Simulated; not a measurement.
# Nb8, PBEsol: a self-consistent calculation at fixed positions

Program: an electronic-structure code (development build), plane waves with its own PAW datasets. The cell is disordered. It was generated, and needn't be a real material.

## Input

Lengths are in Å, energies in eV and positions fractional. Keys for the starting density, mixing and convergence are left out.

```yaml
crystal:
  lattice:
    - [5.104721, 0.623254, 0.329648]
    - [-0.025848, 5.726487, -0.303805]
    - [0.540341, -0.414172, 5.008167]
  atoms:
    - { symbol: Nb, position: [0.355741, 0.967171, 0.213009] }
    - { symbol: Nb, position: [0.953191, 0.203122, 0.082654] }
    - { symbol: Nb, position: [0.798968, 0.807779, 0.89564] }
    - { symbol: Nb, position: [0.246784, 0.355486, 0.546887] }
    - { symbol: Nb, position: [0.603854, 0.557339, 0.264392] }
    - { symbol: Nb, position: [0.190822, 0.57005, 0.040414] }
    - { symbol: Nb, position: [0.86742, 0.898528, 0.409368] }
    - { symbol: Nb, position: [0.35442, 0.855116, 0.695084] }
kpoints:
  mp_grid: { grid: [4, 3, 4], shift: [0.5, 0.0, 0.5] }
magnetization:
  spin_polarized: false
scf:
  occupations: { method: fermi_dirac }
  lower_state_search: "off"
hamiltonian:
  pseudopotentials: { kind: paw }
  xc: pbesol
basis:
  ecutwfc: 420
```

## Result

- Free energy: -35954.3801 eV per cell, -4494.2975 eV per atom (its zero depends on the PAW datasets)
- Energy extrapolated to zero smearing: -35954.2476 eV per cell
- Valence electrons: 104
- k-points at the start of the run: 24
- Spin: not polarised

Electrons near each atom are the smooth valence density's integral over a sphere (radii in Å: Nb 1.40). The spheres may overlap, only waves up to 11 Å⁻¹ are summed, and the values aren't ionic charges.

| Atom | Electrons |
|---|---|
| Nb 1 | 12.20 |
| Nb 2 | 11.86 |
| Nb 3 | 12.02 |
| Nb 4 | 11.52 |
| Nb 5 | 12.04 |
| Nb 6 | 12.07 |
| Nb 7 | 11.90 |
| Nb 8 | 11.86 |

Long-wave Fourier components of the smooth valence density, as its integral over the cell times exp(-iG·r), in electrons:

| h k l | d, Å | Re | Im |
|---|---|---|---|
| 0 1 0 | 5.628 | 6.25 | 16.7 |
| 1 0 0 | 5.039 | 2.96 | -9.34 |
| 0 0 1 | 4.929 | 6.40 | -14.3 |
| 1 1 0 | 4.040 | -4.59 | -3.00 |
| 0 1 -1 | 4.032 | 2.21 | 0.74 |
| 1 0 1 | 3.885 | 13.7 | 4.69 |
| 1 -1 0 | 3.522 | 9.75 | 13.0 |
| 0 1 1 | 3.451 | -7.04 | 4.44 |
| 1 0 -1 | 3.247 | 2.93 | 2.89 |
| 1 -1 1 | 3.223 | -12.9 | 0.10 |
| 1 1 1 | 3.172 | -4.59 | -9.92 |
| 1 1 -1 | 3.079 | 9.53 | 3.13 |
| 0 2 0 | 2.814 | 3.32 | 12.5 |
| 0 2 -1 | 2.626 | 7.74 | -1.78 |

This state isn't known to be the ground state.
